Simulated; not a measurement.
# CdO2H2F, revPBE0: a self-consistent calculation at fixed positions

Program: an electronic-structure code (development build), plane waves with its own PAW datasets. The system is an isolated atom, molecule or cluster in a periodic box.

## Input

Lengths are in Å, energies in eV and positions fractional. Keys for the starting density, mixing and convergence are left out.

```yaml
crystal:
  lattice:
    - [15.070165, 0.0, 0.0]
    - [0.0, 15.070165, 0.0]
    - [0.0, 0.0, 15.070165]
  atoms:
    - { symbol: Cd, position: [0.5, 0.5, 0.5] }
    - { symbol: O, position: [0.633921433, 0.5, 0.555017176] }
    - { symbol: H, position: [0.636897144, 0.5, 0.619368704] }
    - { symbol: O, position: [0.433039283, 0.615979363, 0.555017176] }
    - { symbol: H, position: [0.431551428, 0.618556405, 0.619368704] }
    - { symbol: F, position: [0.439257598, 0.394791073, 0.549908] }
kpoints:
  mp_grid: { grid: [1, 1, 1], shift: [0, 0, 0] }
magnetization:
  spin_polarized: true
scf:
  occupations: { method: fermi_dirac }
hamiltonian:
  pseudopotentials: { kind: paw }
  xc: revpbe0
basis:
  ecutwfc: 420
```

## Result

- Free energy: -10235.2480 eV per cell, -1705.8747 eV per atom (its zero depends on the PAW datasets)
- Energy extrapolated to zero smearing: -10235.2480 eV per cell
- Valence electrons: 41
- k-points at the start of the run: 1
- Spin: collinear
- Total spin moment of the cell: about 1.0 μB

Electrons near each atom are the smooth valence density's integral over a sphere (radii in Å: Cd 1.40, O 0.95, H 0.66, F 0.96). The spheres may overlap, only waves up to 11 Å⁻¹ are summed, and the values aren't ionic charges. The spin moments are the program's own, from other spheres that don't overlap.

| Atom | Electrons | Spin moment, μB |
|---|---|---|
| Cd 1 | 18.71 | 0.03 |
| O 2 | 5.67 | 0.18 |
| H 3 | 1.04 | 0.00 |
| O 4 | 5.67 | 0.18 |
| H 5 | 1.04 | 0.00 |
| F 6 | 6.71 | -0.01 |

Long-wave Fourier components of the smooth valence density, as its integral over the cell times exp(-iG·r), in electrons:

| h k l | d, Å | Re | Im |
|---|---|---|---|
| 0 0 1 | 15.070 | -38.9 | 7.60 |
| 0 1 0 | 15.070 | -37.0 | 0.16 |
| 1 0 0 | 15.070 | -36.8 | -0.37 |
| 0 1 1 | 10.656 | 34.9 | -6.35 |
| 0 1 -1 | 10.656 | 35.5 | 6.34 |
| 1 0 1 | 10.656 | 35.1 | -5.81 |
| 1 0 -1 | 10.656 | 35.2 | 6.66 |
| 1 1 0 | 10.656 | 33.4 | -0.98 |
| 1 -1 0 | 10.656 | 33.0 | -0.86 |
| 1 1 1 | 8.701 | -31.1 | 5.98 |
| 1 1 -1 | 8.701 | -32.6 | -4.59 |
| 1 -1 1 | 8.701 | -31.5 | 5.78 |
| 1 -1 -1 | 8.701 | -31.8 | -4.09 |
| 0 0 2 | 7.535 | 33.3 | -13.4 |

This state isn't known to be the ground state.
